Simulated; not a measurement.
# Cs2Tb2Cd2Te6, LDA: a self-consistent calculation at fixed positions

Program: an electronic-structure code (development build), plane waves with its own PAW datasets. The cell matches entry 4304179 of the Crystallography Open Database, at 0.995 times its volume per atom.

## Input

Lengths are in Å, energies in eV and positions fractional. Keys for the starting density, mixing and convergence are left out.

```yaml
crystal:
  lattice:
    - [2.24407233, 8.37558714, 0.0]
    - [2.24407233, -8.37558714, 0.0]
    - [0.0, 0.0, -11.76086379]
  atoms:
    - { symbol: Cs, position: [0.74762, 0.25238, 0.25] }
    - { symbol: Cs, position: [0.25238, 0.74762, 0.75] }
    - { symbol: Tb, position: [0.0, 0.0, 0.5] }
    - { symbol: Tb, position: [0.0, 0.0, 0.0] }
    - { symbol: Cd, position: [0.45966, 0.54034, 0.25] }
    - { symbol: Cd, position: [0.54034, 0.45966, 0.75] }
    - { symbol: Te, position: [0.37584, 0.62416, 0.45335] }
    - { symbol: Te, position: [0.62416, 0.37584, 0.95335] }
    - { symbol: Te, position: [0.62416, 0.37584, 0.54665] }
    - { symbol: Te, position: [0.37584, 0.62416, 0.04665] }
    - { symbol: Te, position: [0.06404, 0.93596, 0.25] }
    - { symbol: Te, position: [0.93596, 0.06404, 0.75] }
  symmetry: { detect: false, time_reversal: true }
kpoints:
  mp_grid: { grid: [4, 4, 2], shift: [0.5, 0.5, 0.5] }
magnetization:
  spin_polarized: true
scf:
  occupations: { method: fermi_dirac }
  lower_state_search: "off"
hamiltonian:
  pseudopotentials: { kind: paw }
  xc: lda
basis:
  ecutwfc: 420
```

## Result

- Free energy: -87689.0545 eV per cell, -7307.4212 eV per atom (its zero depends on the PAW datasets)
- Energy extrapolated to zero smearing: -87688.7731 eV per cell
- Valence electrons: 192
- k-points at the start of the run: 16
- Spin: collinear
- Total spin moment of the cell: about 0.0 μB

Electrons near each atom are the smooth valence density's integral over a sphere (radii in Å: Cs 1.40, Tb 1.40, Cd 1.40, Te 1.40). The spheres may overlap, only waves up to 11 Å⁻¹ are summed, and the values aren't ionic charges. The spin moments are the program's own, from other spheres that don't overlap.

| Atom | Electrons | Spin moment, μB |
|---|---|---|
| Cs 1 | 6.67 | 0.00 |
| Cs 2 | 6.67 | 0.00 |
| Tb 3 | 16.68 | -5.80 |
| Tb 4 | 16.68 | 5.80 |
| Cd 5 | 18.80 | 0.00 |
| Cd 6 | 18.80 | 0.00 |
| Te 7 | 14.19 | -0.02 |
| Te 8 | 14.19 | 0.02 |
| Te 9 | 14.19 | -0.02 |
| Te 10 | 14.19 | 0.02 |
| Te 11 | 14.21 | 0.00 |
| Te 12 | 14.21 | 0.00 |

Long-wave Fourier components of the smooth valence density, as its integral over the cell times exp(-iG·r), in electrons:

| h k l | d, Å | Re | Im |
|---|---|---|---|
| 1 -1 0 | 8.376 | 73.8 | 0.00 |
| 1 -1 1 | 6.822 | 13.3 | 0.00 |
| 1 -1 -1 | 6.822 | -13.3 | 0.00 |
| 0 0 2 | 5.880 | 2.32 | 0.00 |
| 1 -1 2 | 4.813 | -5.38 | 0.00 |
| 1 -1 -2 | 4.813 | -5.38 | 0.00 |
| 0 1 0 | 4.335 | -15.1 | 0.00 |
| 1 0 0 | 4.335 | -15.1 | 0.00 |
| 2 -2 0 | 4.188 | 6.22 | 0.00 |
| 0 1 1 | 4.068 | 17.2 | 0.00 |
| 0 1 -1 | 4.068 | -17.2 | 0.00 |
| 1 0 1 | 4.068 | -17.2 | 0.00 |
| 1 0 -1 | 4.068 | 17.2 | 0.00 |
| 2 -2 1 | 3.945 | 4.20 | 0.00 |

This state isn't known to be the ground state. An open f shell has many self-consistent states, and a run often ends in a higher one.
